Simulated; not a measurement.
# C2PdRb2, BLYP: a self-consistent calculation at fixed positions

Program: an electronic-structure code (development build), plane waves with its own PAW datasets. The cell is a known structure type with other elements put in, then strained and with its atoms displaced. It was generated, and needn't be a real material.

## Input

Lengths are in Å, energies in eV and positions fractional. Keys for the starting density, mixing and convergence are left out.

```yaml
crystal:
  lattice:
    - [5.610028, -7.6e-05, -0.136029]
    - [-2.80508, 4.744035, 0.088521]
    - [-0.132373, 0.023043, 5.076225]
  atoms:
    - { symbol: C, position: [0.013068, 0.99945, 0.374474] }
    - { symbol: C, position: [0.999264, 0.003894, 0.621343] }
    - { symbol: Pd, position: [0.990257, 0.993952, 0.996364] }
    - { symbol: Rb, position: [0.351191, 0.676507, 0.281626] }
    - { symbol: Rb, position: [0.66973, 0.331307, 0.724088] }
kpoints:
  mp_grid: { grid: [4, 4, 4], shift: [0.5, 0.5, 0.0] }
magnetization:
  spin_polarized: false
scf:
  occupations: { method: gaussian, width: 0.1643 }
  lower_state_search: "off"
hamiltonian:
  pseudopotentials: { kind: paw }
  xc: blyp
basis:
  ecutwfc: 420
```

## Result

- Free energy: -14050.8278 eV per cell, -2810.1656 eV per atom (its zero depends on the PAW datasets)
- Energy extrapolated to zero smearing: -14050.8278 eV per cell
- Valence electrons: 44
- k-points at the start of the run: 32
- Spin: not polarised

Electrons near each atom are the smooth valence density's integral over a sphere (radii in Å: C 1.06, Pd 1.40, Rb 1.40). The spheres may overlap, only waves up to 11 Å⁻¹ are summed, and the values aren't ionic charges.

| Atom | Electrons |
|---|---|
| C 1 | 4.36 |
| C 2 | 4.37 |
| Pd 3 | 17.76 |
| Rb 4 | 7.46 |
| Rb 5 | 7.46 |

Long-wave Fourier components of the smooth valence density, as its integral over the cell times exp(-iG·r), in electrons:

| h k l | d, Å | Re | Im |
|---|---|---|---|
| 0 0 1 | 5.071 | 8.21 | 0.33 |
| 1 0 0 | 4.826 | 15.0 | 1.12 |
| 1 -1 0 | 4.825 | 15.7 | 0.42 |
| 0 1 0 | 4.744 | 15.9 | 0.65 |
| 1 -1 -1 | 3.582 | 1.59 | 0.34 |
| 1 0 -1 | 3.566 | 18.7 | 0.27 |
| 0 1 1 | 3.480 | 18.5 | 0.38 |
| 0 1 -1 | 3.449 | 1.21 | 0.34 |
| 1 0 1 | 3.430 | 1.64 | 1.78 |
| 1 -1 1 | 3.415 | 17.9 | 0.11 |
| 2 -1 0 | 2.802 | 22.7 | -0.16 |
| 1 1 0 | 2.755 | 22.2 | 0.20 |
| 1 -2 0 | 2.754 | 22.3 | -0.35 |
| 0 0 2 | 2.536 | 4.09 | 0.69 |

This state isn't known to be the ground state.
